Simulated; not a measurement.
# N3O6CdCs, PBE: a self-consistent calculation at fixed positions

Program: an electronic-structure code (development build), plane waves with its own PAW datasets. The cell is strained, with displaced atoms. It was generated, and needn't be a real material.

## Input

Lengths are in Å, energies in eV and positions fractional. Keys for the starting density, mixing and convergence are left out.

```yaml
crystal:
  lattice:
    - [3.864443, 2.231886, 3.119866]
    - [-3.881698, 2.235069, 3.138852]
    - [-0.005872, -4.472133, 3.133033]
  atoms:
    - { symbol: "N", position: [0.039184, 0.090239, 0.487134] }
    - { symbol: "N", position: [0.488203, 0.037434, 0.090647] }
    - { symbol: "N", position: [0.088251, 0.480768, 0.042962] }
    - { symbol: O, position: [0.862299, 0.005393, 0.60466] }
    - { symbol: O, position: [0.610109, 0.870136, 0.006061] }
    - { symbol: O, position: [0.006165, 0.60887, 0.869311] }
    - { symbol: Cd, position: [0.019174, 0.02108, 0.021542] }
    - { symbol: O, position: [0.24581, 0.079937, 0.575475] }
    - { symbol: O, position: [0.571004, 0.252471, 0.072751] }
    - { symbol: O, position: [0.079645, 0.574917, 0.251278] }
    - { symbol: Cs, position: [0.557781, 0.55176, 0.553642] }
kpoints:
  mp_grid: { grid: [4, 4, 4], shift: [0.0, 0.0, 0.0] }
magnetization:
  spin_polarized: false
scf:
  occupations: { method: fermi_dirac }
  lower_state_search: "off"
hamiltonian:
  pseudopotentials: { kind: paw }
  xc: pbe
basis:
  ecutwfc: 420
```

## Result

- Free energy: -18473.3295 eV per cell, -1679.3936 eV per atom (its zero depends on the PAW datasets)
- Energy extrapolated to zero smearing: -18473.3295 eV per cell
- Valence electrons: 80
- k-points at the start of the run: 36
- Spin: not polarised

Electrons near each atom are the smooth valence density's integral over a sphere (radii in Å: N 1.02, O 0.95, Cd 1.40, Cs 1.40). The spheres may overlap, only waves up to 11 Å⁻¹ are summed, and the values aren't ionic charges.

| Atom | Electrons |
|---|---|
| N 1 | 6.14 |
| N 2 | 6.09 |
| N 3 | 5.99 |
| O 4 | 5.96 |
| O 5 | 6.02 |
| O 6 | 5.94 |
| Cd 7 | 18.52 |
| O 8 | 6.00 |
| O 9 | 5.92 |
| O 10 | 5.94 |
| Cs 11 | 6.71 |

Long-wave Fourier components of the smooth valence density, as its integral over the cell times exp(-iG·r), in electrons:

| h k l | d, Å | Re | Im |
|---|---|---|---|
| 0 1 0 | 5.469 | 19.6 | -2.54 |
| 0 0 1 | 5.460 | 19.6 | -2.38 |
| 1 0 0 | 5.445 | 19.7 | -1.82 |
| 0 1 -1 | 3.873 | 11.1 | -0.85 |
| 1 -1 0 | 3.873 | 11.4 | -0.44 |
| 1 0 -1 | 3.870 | 11.2 | 0.99 |
| 0 1 1 | 3.855 | 5.96 | 2.76 |
| 1 1 0 | 3.845 | 5.65 | 3.16 |
| 1 0 1 | 3.841 | 5.43 | 2.63 |
| 1 -1 -1 | 3.162 | -6.08 | -6.64 |
| 1 1 -1 | 3.156 | -5.80 | 6.85 |
| 1 -1 1 | 3.156 | -5.54 | 6.63 |
| 1 1 1 | 3.131 | 1.37 | 9.88 |
| 0 2 0 | 2.735 | 25.6 | -14.6 |

This state isn't known to be the ground state.
